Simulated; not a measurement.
# BaCrO3, r2SCAN0: a self-consistent calculation at fixed positions

Program: an electronic-structure code (development build), plane waves with its own PAW datasets. The cell is a known structure type with other elements put in, at an estimated volume. It was generated, and needn't be a real material.

## Input

Lengths are in Å, energies in eV and positions fractional. Keys for the starting density, mixing and convergence are left out.

```yaml
crystal:
  lattice:
    - [3.94748544, 0.0, 0.0]
    - [0.00998594, 3.94747548, 0.0]
    - [0.00998594, 0.00996702, 3.94745556]
  atoms:
    - { symbol: Ba, position: [0.0, 0.0, 0.0] }
    - { symbol: Cr, position: [0.487, 0.487, 0.487], spin: 3.0 }
    - { symbol: O, position: [0.5092, 0.5092, 0.0189] }
    - { symbol: O, position: [0.0189, 0.5092, 0.5092] }
    - { symbol: O, position: [0.5092, 0.0189, 0.5092] }
kpoints:
  mp_grid: { grid: [5, 5, 5], shift: [0, 0, 0] }
magnetization:
  spin_polarized: true
scf:
  occupations: { method: fermi_dirac }
hamiltonian:
  pseudopotentials: { kind: paw }
  xc: r2scan0
basis:
  ecutwfc: 500
```

## Result

- Free energy: -11054.7353 eV per cell, -2210.9471 eV per atom (its zero depends on the PAW datasets)
- Energy extrapolated to zero smearing: -11054.7353 eV per cell
- Valence electrons: 42
- k-points at the start of the run: 19
- Spin: collinear
- Total spin moment of the cell: about 2.0 μB

Electrons near each atom are the smooth valence density's integral over a sphere (radii in Å: Ba 1.40, Cr 1.40, O 0.95). The spheres may overlap, only waves up to 11 Å⁻¹ are summed, and the values aren't ionic charges. The spin moments are the program's own, from other spheres that don't overlap.

| Atom | Electrons | Spin moment, μB |
|---|---|---|
| Ba 1 | 7.43 | 0.00 |
| Cr 2 | 14.21 | 1.72 |
| O 3 | 5.76 | -0.02 |
| O 4 | 5.76 | -0.02 |
| O 5 | 5.76 | -0.02 |

Long-wave Fourier components of the smooth valence density, as the integral over the cell of the density times exp(-iG·r), in electrons:

| h k l | d, Å | Re | Im |
|---|---|---|---|
| 1 0 0 | 3.947 | -10.5 | -0.90 |
| 0 0 1 | 3.947 | -10.5 | -0.90 |
| 0 1 0 | 3.947 | -10.5 | -0.90 |
| 0 1 1 | 2.795 | 7.35 | 2.50 |
| 1 0 1 | 2.795 | 7.28 | 2.50 |
| 1 1 0 | 2.795 | 7.28 | 2.50 |
| 1 -1 0 | 2.788 | 7.34 | 0.00 |
| 0 1 -1 | 2.788 | 7.26 | 0.00 |
| 1 0 -1 | 2.788 | 7.34 | 0.00 |
| 1 1 1 | 2.285 | 5.03 | -4.40 |
| 1 1 -1 | 2.277 | 5.04 | -1.47 |
| 1 -1 1 | 2.277 | 5.04 | -1.47 |
| 1 -1 -1 | 2.277 | 5.03 | 1.48 |
| 2 0 0 | 1.974 | 16.0 | -0.37 |

This state isn't known to be the ground state. A hybrid can settle in a wrong state on a partly filled d or f shell, so these values are doubtful.
